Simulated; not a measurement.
# MoSe, a composed functional: a self-consistent calculation at fixed positions

Program: an electronic-structure code (development build), plane waves with its own PAW datasets. The cell is a known structure type with other elements put in, at an estimated volume. It was generated, and needn't be a real material.

## Input

Lengths are in Å, energies in eV and positions fractional. Keys for the starting density, mixing and convergence are left out.

```yaml
crystal:
  lattice:
    - [0.0, 2.826138, 2.826138]
    - [2.826138, 0.0, 2.826138]
    - [2.826138, 2.826138, 0.0]
  atoms:
    - { symbol: Mo, position: [0.0, 0.0, 0.0] }
    - { symbol: Se, position: [0.5, 0.5, 0.5] }
kpoints:
  mp_grid: { grid: [6, 6, 6], shift: [0.0, 0.0, 0.0] }
magnetization:
  spin_polarized: false
scf:
  occupations: { method: tetrahedron }
  lower_state_search: "off"
hamiltonian:
  pseudopotentials: { kind: paw }
  xc: { exchange: { slater: 0.82, b88: 0.18 }, correlation: pbesol }
basis:
  ecutwfc: 420
```

## Result

- Free energy: -10209.1303 eV per cell, -5104.5652 eV per atom (its zero depends on the PAW datasets)
- Valence electrons: 30
- k-points at the start of the run: 16
- Spin: not polarised

Electrons near each atom are the smooth valence density's integral over a sphere (radii in Å: Mo 1.40, Se 1.40). The spheres may overlap, only waves up to 11 Å⁻¹ are summed, and the values aren't ionic charges.

| Atom | Electrons |
|---|---|
| Mo 1 | 12.22 |
| Se 2 | 14.91 |

Long-wave Fourier components of the smooth valence density, as its integral over the cell times exp(-iG·r), in electrons:

| h k l | d, Å | Re | Im |
|---|---|---|---|
| 0 1 0 | 3.263 | -3.09 | 0.00 |
| 1 0 0 | 3.263 | -3.09 | 0.00 |
| 1 1 1 | 3.263 | -3.09 | 0.00 |
| 0 0 1 | 3.263 | -3.09 | 0.00 |
| 0 1 1 | 2.826 | 17.5 | 0.00 |
| 1 0 1 | 2.826 | 17.5 | 0.00 |
| 1 1 0 | 2.826 | 17.5 | 0.00 |
| 1 2 1 | 1.998 | 12.2 | 0.00 |
| 2 1 1 | 1.998 | 12.2 | 0.00 |
| 0 1 -1 | 1.998 | 12.2 | 0.00 |
| 1 0 -1 | 1.998 | 12.2 | 0.00 |
| 1 1 2 | 1.998 | 12.2 | 0.00 |
| 1 -1 0 | 1.998 | 12.2 | 0.00 |
| 0 1 2 | 1.704 | -3.38 | 0.00 |

This state isn't known to be the ground state.
